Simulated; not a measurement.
# Ag7Te4, a composed functional: a self-consistent calculation at fixed positions

Program: an electronic-structure code (development build), plane waves with its own PAW datasets. The cell is a crystal's, with a point defect. It was generated, and needn't be a real material.

## Input

Lengths are in Å, energies in eV and positions fractional. Keys for the starting density, mixing and convergence are left out.

```yaml
crystal:
  lattice:
    - [8.130676, 0.024292, 0.032999]
    - [0.013452, 4.533791, 0.003522]
    - [3.213299, 0.015394, 7.539936]
  atoms:
    - { symbol: Ag, position: [0.859057, 0.682215, 0.142354] }
    - { symbol: Ag, position: [0.344877, 0.849497, 0.627102] }
    - { symbol: Ag, position: [0.121265, 0.331543, 0.872117] }
    - { symbol: Ag, position: [0.334896, 0.865267, 0.997301] }
    - { symbol: Ag, position: [0.167086, 0.355556, 0.51865] }
    - { symbol: Ag, position: [0.669574, 0.16825, 0.00396] }
    - { symbol: Ag, position: [0.842012, 0.623385, 0.503184] }
    - { symbol: Te, position: [0.046682, 0.115914, 0.204995] }
    - { symbol: Te, position: [0.497537, 0.641443, 0.25421] }
    - { symbol: Te, position: [0.969952, 0.84503, 0.71794] }
    - { symbol: Te, position: [0.546267, 0.324336, 0.742129] }
kpoints:
  mp_grid: { grid: [3, 4, 3], shift: [0.5, 0.0, 0.5] }
magnetization:
  spin_polarized: false
scf:
  occupations: { method: fermi_dirac, width: 0.0619 }
  lower_state_search: "off"
hamiltonian:
  pseudopotentials: { kind: paw }
  xc: { exchange: { rpw86: 0.14, rpbe: 0.86 }, correlation: lda }
basis:
  ecutwfc: 420
```

## Result

- Free energy: -81816.5470 eV per cell, -7437.8679 eV per atom (its zero depends on the PAW datasets)
- Energy extrapolated to zero smearing: -81816.5083 eV per cell
- Valence electrons: 197
- k-points at the start of the run: 19
- Spin: not polarised

Electrons near each atom are the smooth valence density's integral over a sphere (radii in Å: Ag 1.40, Te 1.40). The spheres may overlap, only waves up to 11 Å⁻¹ are summed, and the values aren't ionic charges.

| Atom | Electrons |
|---|---|
| Ag 1 | 18.09 |
| Ag 2 | 17.99 |
| Ag 3 | 18.05 |
| Ag 4 | 18.06 |
| Ag 5 | 18.02 |
| Ag 6 | 17.98 |
| Ag 7 | 18.06 |
| Te 8 | 14.23 |
| Te 9 | 14.13 |
| Te 10 | 14.20 |
| Te 11 | 14.12 |

Long-wave Fourier components of the smooth valence density, as the integral over the cell of the density times exp(-iG·r), in electrons:

| h k l | d, Å | Re | Im |
|---|---|---|---|
| 0 0 1 | 7.527 | 11.2 | 14.1 |
| 1 0 0 | 7.467 | 14.6 | -10.9 |
| 1 0 1 | 6.819 | 9.85 | 4.86 |
| 0 1 0 | 4.534 | -4.91 | 10.5 |
| 1 0 -1 | 4.487 | -28.8 | 11.7 |
| 1 0 2 | 4.070 | 8.40 | -6.02 |
| 2 0 1 | 4.041 | 9.90 | -16.4 |
| 0 1 1 | 3.886 | 37.5 | -8.58 |
| 1 1 0 | 3.884 | -14.3 | -16.6 |
| 0 1 -1 | 3.881 | 8.91 | -17.7 |
| 1 -1 0 | 3.867 | 2.09 | -8.34 |
| 1 1 1 | 3.786 | -1.04 | 5.31 |
| 1 -1 1 | 3.765 | -8.54 | -15.6 |
| 0 0 2 | 3.763 | 11.5 | -29.2 |

This state isn't known to be the ground state.
